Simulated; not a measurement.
# F6CoSn, PBE: a self-consistent calculation at fixed positions

Program: an electronic-structure code (development build), plane waves with its own PAW datasets. The cell is strained, with displaced atoms. It was generated, and needn't be a real material.

## Input

Lengths are in Å, energies in eV and positions fractional. Keys for the starting density, mixing and convergence are left out.

```yaml
crystal:
  lattice:
    - [5.336865, -0.00117, 0.022959]
    - [-2.669446, 4.67842, -0.033107]
    - [0.021138, -3.14081, 4.787345]
  atoms:
    - { symbol: F, position: [0.373066, 0.205168, 0.223481] }
    - { symbol: F, position: [0.988104, 0.441619, 0.233376] }
    - { symbol: F, position: [0.787599, 0.87187, 0.273429] }
    - { symbol: F, position: [0.557129, 0.755547, 0.757825] }
    - { symbol: F, position: [0.990755, 0.592775, 0.723374] }
    - { symbol: F, position: [0.200262, 0.195231, 0.762741] }
    - { symbol: Co, position: [0.46665, 0.972093, 0.538725] }
    - { symbol: Sn, position: [0.022406, 0.025596, 0.02418] }
kpoints:
  mp_grid: { grid: [4, 5, 4], shift: [0.5, 0.5, 0.0] }
magnetization:
  spin_polarized: false
scf:
  occupations: { method: fermi_dirac, width: 0.045 }
  lower_state_search: "off"
hamiltonian:
  pseudopotentials: { kind: paw }
  xc: pbe
basis:
  ecutwfc: 420
```

## Result

- Free energy: -15995.6997 eV per cell, -1999.4625 eV per atom (its zero depends on the PAW datasets)
- Energy extrapolated to zero smearing: -15995.6458 eV per cell
- Valence electrons: 73
- k-points at the start of the run: 40
- Spin: not polarised

Electrons near each atom are the smooth valence density's integral over a sphere (radii in Å: F 0.96, Co 1.39, Sn 1.40). The spheres may overlap, only waves up to 11 Å⁻¹ are summed, and the values aren't ionic charges.

| Atom | Electrons |
|---|---|
| F 1 | 6.85 |
| F 2 | 6.63 |
| F 3 | 6.64 |
| F 4 | 6.60 |
| F 5 | 6.65 |
| F 6 | 6.63 |
| Co 7 | 15.48 |
| Sn 8 | 13.02 |

Long-wave Fourier components of the smooth valence density, as the integral over the cell of the density times exp(-iG·r), in electrons:

| h k l | d, Å | Re | Im |
|---|---|---|---|
| 0 0 1 | 4.773 | -3.11 | 2.02 |
| 0 1 -1 | 4.459 | 4.86 | -5.51 |
| 1 0 0 | 4.413 | 1.89 | -5.69 |
| 1 -1 0 | 4.395 | 1.73 | 1.27 |
| 1 -1 1 | 3.913 | 20.9 | -3.55 |
| 0 1 0 | 3.899 | 20.2 | 1.00 |
| 1 0 -1 | 3.885 | 14.9 | 5.17 |
| 0 1 -2 | 2.856 | 21.3 | 5.11 |
| 1 0 1 | 2.837 | 22.7 | -5.29 |
| 1 -1 -1 | 2.817 | 21.5 | 3.69 |
| 1 -2 1 | 2.693 | 7.54 | -10.0 |
| 1 1 -1 | 2.692 | 6.46 | 3.07 |
| 2 -1 0 | 2.668 | 1.48 | -2.90 |
| 1 -1 2 | 2.450 | -11.1 | 5.16 |

This state isn't known to be the ground state. Spin polarisation was switched off, and a magnetic state may lie much lower.
